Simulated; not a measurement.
# Se8Sr4Ge2, r2SCAN: a self-consistent calculation at fixed positions

Program: an electronic-structure code (development build), plane waves with its own PAW datasets. The cell is a slab in vacuum. It was generated, and needn't be a real material.

## Input

Lengths are in Å, energies in eV and positions fractional. Keys for the starting density, mixing and convergence are left out.

```yaml
crystal:
  lattice:
    - [10.3132, 0.0, 0.0]
    - [-0.308695, -6.555012, 0.0]
    - [0.0, 0.0, 14.14283]
  atoms:
    - { symbol: Se, position: [0.424167, 0.530624, 0.026865] }
    - { symbol: Se, position: [0.547603, 0.978205, 0.229712] }
    - { symbol: Se, position: [0.056129, 0.545677, 0.023001] }
    - { symbol: Se, position: [0.93274, 0.960969, 0.221917] }
    - { symbol: Sr, position: [0.743995, 0.628882, 0.122832] }
    - { symbol: Sr, position: [0.247392, 0.130433, 0.299907] }
    - { symbol: Se, position: [0.731274, 0.432523, 0.3435] }
    - { symbol: Se, position: [0.247612, 0.642148, 0.282916] }
    - { symbol: Ge, position: [0.729771, 0.109543, 0.298917] }
    - { symbol: Ge, position: [0.268846, 0.686781, 0.111306] }
    - { symbol: Se, position: [0.744933, 0.233675, 0.021331] }
    - { symbol: Se, position: [0.234892, 0.046125, 0.095619] }
    - { symbol: Sr, position: [0.978286, 0.70141, 0.41306] }
    - { symbol: Sr, position: [0.478521, 0.704917, 0.422975] }
kpoints:
  mp_grid: { grid: [2, 3, 1], shift: [0.5, 0.0, 0.0] }
magnetization:
  spin_polarized: false
scf:
  occupations: { method: fermi_dirac }
  lower_state_search: "off"
hamiltonian:
  pseudopotentials: { kind: paw }
  xc: r2scan
basis:
  ecutwfc: 500
```

## Result

- Free energy: -66658.4131 eV per cell, -4761.3152 eV per atom (its zero depends on the PAW datasets)
- Energy extrapolated to zero smearing: -66658.1865 eV per cell
- Valence electrons: 196
- k-points at the start of the run: 3
- Spin: not polarised

Electrons near each atom are the smooth valence density's integral over a sphere (radii in Å: Se 1.40, Sr 1.40, Ge 1.40). The spheres may overlap, only waves up to 11 Å⁻¹ are summed, and the values aren't ionic charges.

| Atom | Electrons |
|---|---|
| Se 1 | 14.92 |
| Se 2 | 15.05 |
| Se 3 | 14.72 |
| Se 4 | 14.89 |
| Sr 5 | 7.94 |
| Sr 6 | 7.95 |
| Se 7 | 15.16 |
| Se 8 | 15.07 |
| Ge 9 | 13.08 |
| Ge 10 | 12.96 |
| Se 11 | 14.73 |
| Se 12 | 14.91 |
| Sr 13 | 7.91 |
| Sr 14 | 7.91 |

Long-wave Fourier components of the smooth valence density, as its integral over the cell times exp(-iG·r), in electrons:

| h k l | d, Å | Re | Im |
|---|---|---|---|
| 0 0 1 | 14.143 | 46.8 | -122 |
| 1 0 0 | 10.302 | -3.93 | -1.61 |
| 1 0 1 | 8.327 | 4.20 | -14.4 |
| 1 0 -1 | 8.327 | 0.56 | -21.7 |
| 0 0 2 | 7.071 | -6.30 | -10.3 |
| 0 1 0 | 6.555 | -6.24 | 17.6 |
| 0 1 1 | 5.947 | 4.44 | -21.9 |
| 0 1 -1 | 5.947 | -23.6 | 12.0 |
| 1 0 2 | 5.830 | -22.2 | -12.1 |
| 1 0 -2 | 5.830 | 27.0 | -8.16 |
| 1 -1 0 | 5.652 | -35.1 | 5.71 |
| 1 1 0 | 5.416 | 36.5 | 11.5 |
| 1 -1 1 | 5.248 | -6.69 | 25.1 |
| 1 -1 -1 | 5.248 | -13.3 | -12.3 |

This state isn't known to be the ground state.
